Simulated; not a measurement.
# Rh2Pb4, r2SCAN: a self-consistent calculation at fixed positions

Program: an electronic-structure code (development build), plane waves with its own PAW datasets. The cell is a slab in vacuum. It was generated, and needn't be a real material.

## Input

Lengths are in Å, energies in eV and positions fractional. Keys for the starting density, mixing and convergence are left out.

```yaml
crystal:
  lattice:
    - [5.541785, 0.0, 0.0]
    - [-1.41836, -5.299942, 0.0]
    - [0.0, 0.0, 20.03441348]
  atoms:
    - { symbol: Rh, position: [0.665346, 0.372684, 0.54652749] }
    - { symbol: Rh, position: [0.910543, 0.136843, 0.4596327] }
    - { symbol: Pb, position: [0.768931, 0.603849, 0.42426997] }
    - { symbol: Pb, position: [0.229792, 0.506148, 0.54353664] }
    - { symbol: Pb, position: [0.815606, 0.90792, 0.57573003] }
    - { symbol: Pb, position: [0.3619, 0.971464, 0.47714873] }
kpoints:
  mp_grid: { grid: [4, 4, 1], shift: [0.5, 0.0, 0.0] }
magnetization:
  spin_polarized: false
scf:
  occupations: { method: fermi_dirac }
  lower_state_search: "off"
hamiltonian:
  pseudopotentials: { kind: paw }
  xc: r2scan
efield:
  axis: 3
  dipole_correction: true
basis:
  ecutwfc: 500
```

## Result

- Free energy: -60511.8630 eV per cell, -10085.3105 eV per atom (its zero depends on the PAW datasets)
- Energy extrapolated to zero smearing: -60511.7874 eV per cell
- Valence electrons: 90
- k-points at the start of the run: 8
- Spin: not polarised

Electrons near each atom are the smooth valence density's integral over a sphere (radii in Å: Rh 1.40, Pb 1.40). The spheres may overlap, only waves up to 11 Å⁻¹ are summed, and the values aren't ionic charges.

| Atom | Electrons |
|---|---|
| Rh 1 | 16.23 |
| Rh 2 | 16.21 |
| Pb 3 | 11.98 |
| Pb 4 | 12.10 |
| Pb 5 | 12.04 |
| Pb 6 | 12.10 |

Long-wave Fourier components of the smooth valence density, as its integral over the cell times exp(-iG·r), in electrons:

| h k l | d, Å | Re | Im |
|---|---|---|---|
| 0 0 1 | 20.034 | -83.7 | 2.38 |
| 0 0 2 | 10.017 | 66.7 | -4.18 |
| 0 0 3 | 6.678 | -43.7 | 5.01 |
| 1 0 0 | 5.353 | 4.93 | 22.1 |
| 0 1 0 | 5.300 | -0.32 | -6.29 |
| 1 0 1 | 5.172 | -3.72 | -21.6 |
| 1 0 -1 | 5.172 | -4.65 | -16.8 |
| 0 1 1 | 5.124 | 0.66 | 5.30 |
| 0 1 -1 | 5.124 | -0.75 | 8.56 |
| 0 0 4 | 5.009 | 20.3 | -4.77 |
| 1 0 2 | 4.721 | 1.44 | 16.3 |
| 1 0 -2 | 4.721 | 2.99 | 6.96 |
| 0 1 2 | 4.685 | -0.16 | -4.14 |
| 0 1 -2 | 4.685 | 2.28 | -12.8 |

This state isn't known to be the ground state.
